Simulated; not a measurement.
# PdSnHf, HSE06: a self-consistent calculation at fixed positions

Program: an electronic-structure code (development build), plane waves with its own PAW datasets. The cell is a known structure type with other elements put in, at an estimated volume. It was generated, and needn't be a real material.

## Input

Lengths are in Å, energies in eV and positions fractional. Keys for the starting density, mixing and convergence are left out.

```yaml
crystal:
  lattice:
    - [0.0, 3.104194, 3.104194]
    - [3.104194, 0.0, 3.104194]
    - [3.104194, 3.104194, 0.0]
  atoms:
    - { symbol: Pd, position: [0.5, 0.5, 0.5] }
    - { symbol: Sn, position: [0.0, 0.0, 0.0] }
    - { symbol: Hf, position: [0.25, 0.25, 0.25] }
kpoints:
  mp_grid: { grid: [3, 3, 3], shift: [0, 0, 0] }
magnetization:
  spin_polarized: false
scf:
  occupations: { method: fermi_dirac, width: 0.0401 }
hamiltonian:
  pseudopotentials: { kind: paw }
  xc: hse06
basis:
  ecutwfc: 420
```

## Result

The hybrid ran on the mesh above. Its free energy and density were then corrected to a 5×5×5 mesh, by adding the change that a PBE run showed between the two meshes.

- Free energy: -28724.9772 eV per cell, -9574.9924 eV per atom (its zero depends on the PAW datasets)
- Valence electrons: 58
- k-points at the start of the run: 4
- Spin: not polarised

Electrons near each atom are the smooth valence density's integral over a sphere (radii in Å: Pd 1.40, Sn 1.40, Hf 1.40). The spheres may overlap, only waves up to 11 Å⁻¹ are summed, and the values aren't ionic charges.

| Atom | Electrons |
|---|---|
| Pd 1 | 17.51 |
| Sn 2 | 12.64 |
| Hf 3 | 24.26 |

Long-wave Fourier components of the smooth valence density, as its integral over the cell times exp(-iG·r), in electrons:

| h k l | d, Å | Re | Im |
|---|---|---|---|
| 0 0 1 | 3.584 | -3.80 | -19.2 |
| 0 1 0 | 3.584 | -3.80 | -19.2 |
| 1 0 0 | 3.584 | -3.80 | -19.2 |
| 1 1 1 | 3.584 | -3.80 | 19.2 |
| 0 1 1 | 3.104 | 2.63 | 0.00 |
| 1 0 1 | 3.104 | 2.63 | 0.00 |
| 1 1 0 | 3.104 | 2.63 | 0.00 |
| 0 1 -1 | 2.195 | 27.7 | 0.00 |
| 1 0 -1 | 2.195 | 27.7 | 0.00 |
| 1 1 2 | 2.195 | 27.7 | 0.00 |
| 1 -1 0 | 2.195 | 27.7 | 0.00 |
| 1 2 1 | 2.195 | 27.7 | 0.00 |
| 2 1 1 | 2.195 | 27.7 | 0.00 |
| 0 1 2 | 1.872 | -1.91 | 11.1 |

This state isn't known to be the ground state.
